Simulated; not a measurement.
# BaTe2, HSE06: a self-consistent calculation at fixed positions

Program: an electronic-structure code (development build), plane waves with its own PAW datasets. The cell is a known structure type with other elements put in, then strained and with its atoms displaced. It was generated, and needn't be a real material.

## Input

Lengths are in Å, energies in eV and positions fractional. Keys for the starting density, mixing and convergence are left out.

```yaml
crystal:
  lattice:
    - [-0.043603, 3.847209, 3.756457]
    - [3.776533, -0.020116, 3.732971]
    - [3.764307, 3.811497, -0.00789]
  atoms:
    - { symbol: Ba, position: [0.015772, 0.034535, 0.969215] }
    - { symbol: Te, position: [0.15034, 0.262485, 0.313449] }
    - { symbol: Te, position: [0.658964, 0.847162, 0.806314] }
kpoints:
  mp_grid: { grid: [2, 3, 3], shift: [0, 0, 0] }
magnetization:
  spin_polarized: false
scf:
  occupations: { method: methfessel_paxton, width: 0.2663 }
hamiltonian:
  pseudopotentials: { kind: paw }
  xc: hse06
basis:
  ecutwfc: 420
```

## Result

The hybrid ran on the mesh above. Its free energy and density were then corrected to a 4×4×4 mesh, by adding the change that a PBE run showed between the two meshes.

- Free energy: -19924.0300 eV per cell, -6641.3433 eV per atom (its zero depends on the PAW datasets)
- Valence electrons: 42
- k-points at the start of the run: 10
- Spin: not polarised

Electrons near each atom are the smooth valence density's integral over a sphere (radii in Å: Ba 1.40, Te 1.40). The spheres may overlap, only waves up to 11 Å⁻¹ are summed, and the values aren't ionic charges.

| Atom | Electrons |
|---|---|
| Ba 1 | 7.55 |
| Te 2 | 14.12 |
| Te 3 | 14.12 |

Long-wave Fourier components of the smooth valence density, as its integral over the cell times exp(-iG·r), in electrons:

| h k l | d, Å | Re | Im |
|---|---|---|---|
| 1 0 0 | 4.419 | 6.31 | -0.26 |
| 0 1 0 | 4.382 | 11.6 | -3.40 |
| 0 0 1 | 4.365 | 5.10 | 1.36 |
| 1 1 1 | 4.352 | -0.80 | 0.09 |
| 1 0 1 | 3.839 | -17.0 | -4.51 |
| 0 1 1 | 3.792 | -11.4 | 14.3 |
| 1 1 0 | 3.748 | -16.0 | -6.92 |
| 1 -1 0 | 2.718 | 12.6 | 13.8 |
| 2 1 1 | 2.688 | 16.9 | 6.85 |
| 1 1 2 | 2.678 | 16.9 | -7.61 |
| 1 0 -1 | 2.677 | 12.1 | 13.3 |
| 0 1 -1 | 2.677 | 18.6 | -0.59 |
| 1 2 1 | 2.655 | 15.3 | -7.32 |
| 2 0 1 | 2.321 | 1.37 | -0.20 |

This state isn't known to be the ground state.
